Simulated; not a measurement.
# ClBi2O4Yb, r2SCAN: a self-consistent calculation at fixed positions

Program: an electronic-structure code (development build), plane waves with its own PAW datasets. The cell is strained, with displaced atoms. It was generated, and needn't be a real material.

## Input

Lengths are in Å, energies in eV and positions fractional. Keys for the starting density, mixing and convergence are left out.

```yaml
crystal:
  lattice:
    - [3.862091, 0.026006, -0.056889]
    - [0.026006, 3.791663, 0.027274]
    - [-0.131642, 0.063112, 8.923619]
  atoms:
    - { symbol: Cl, position: [0.999949, 0.999204, 0.496974] }
    - { symbol: Bi, position: [0.506329, 0.486387, 0.72473] }
    - { symbol: Bi, position: [0.493541, 0.517729, 0.275893] }
    - { symbol: O, position: [0.52574, 0.995945, 0.837246] }
    - { symbol: O, position: [0.021677, 0.491773, 0.853831] }
    - { symbol: O, position: [0.528914, 0.008199, 0.155938] }
    - { symbol: O, position: [0.009501, 0.51236, 0.152346] }
    - { symbol: Yb, position: [0.029678, 0.010162, 0.999894] }
kpoints:
  mp_grid: { grid: [5, 5, 2], shift: [0.0, 0.5, 0.0] }
magnetization:
  spin_polarized: false
scf:
  occupations: { method: fermi_dirac, width: 0.0998 }
  lower_state_search: standard
hamiltonian:
  pseudopotentials: { kind: paw }
  xc: r2scan
basis:
  ecutwfc: 500
```

## Result

- Free energy: -41991.4461 eV per cell, -5248.9308 eV per atom (its zero depends on the PAW datasets)
- Energy extrapolated to zero smearing: -41991.3340 eV per cell
- Valence electrons: 85
- k-points at the start of the run: 26
- Spin: not polarised

Electrons near each atom are the smooth valence density's integral over a sphere (radii in Å: Cl 1.28, Bi 1.40, O 0.95, Yb 1.40). The spheres may overlap, only waves up to 11 Å⁻¹ are summed, and the values aren't ionic charges.

| Atom | Electrons |
|---|---|
| Cl 1 | 6.21 |
| Bi 2 | 12.79 |
| Bi 3 | 12.78 |
| O 4 | 5.77 |
| O 5 | 5.74 |
| O 6 | 5.75 |
| O 7 | 5.75 |
| Yb 8 | 22.04 |

Long-wave Fourier components of the smooth valence density, as its integral over the cell times exp(-iG·r), in electrons:

| h k l | d, Å | Re | Im |
|---|---|---|---|
| 0 0 1 | 8.920 | 25.0 | -0.10 |
| 0 0 2 | 4.460 | -3.17 | 0.23 |
| 1 0 0 | 3.861 | 3.65 | -2.68 |
| 0 1 0 | 3.791 | 3.96 | -0.90 |
| 1 0 -1 | 3.582 | 17.3 | -2.65 |
| 0 1 1 | 3.507 | 17.9 | -1.07 |
| 1 0 1 | 3.505 | 16.4 | -3.33 |
| 0 1 -1 | 3.471 | 14.0 | -1.34 |
| 0 0 3 | 2.973 | 2.60 | -0.29 |
| 1 0 -2 | 2.963 | 34.5 | -3.73 |
| 0 1 2 | 2.909 | 32.4 | -1.38 |
| 1 0 2 | 2.877 | 34.8 | -3.04 |
| 0 1 -2 | 2.868 | 32.4 | -1.03 |
| 1 1 0 | 2.724 | 15.2 | -1.47 |

This state isn't known to be the ground state.
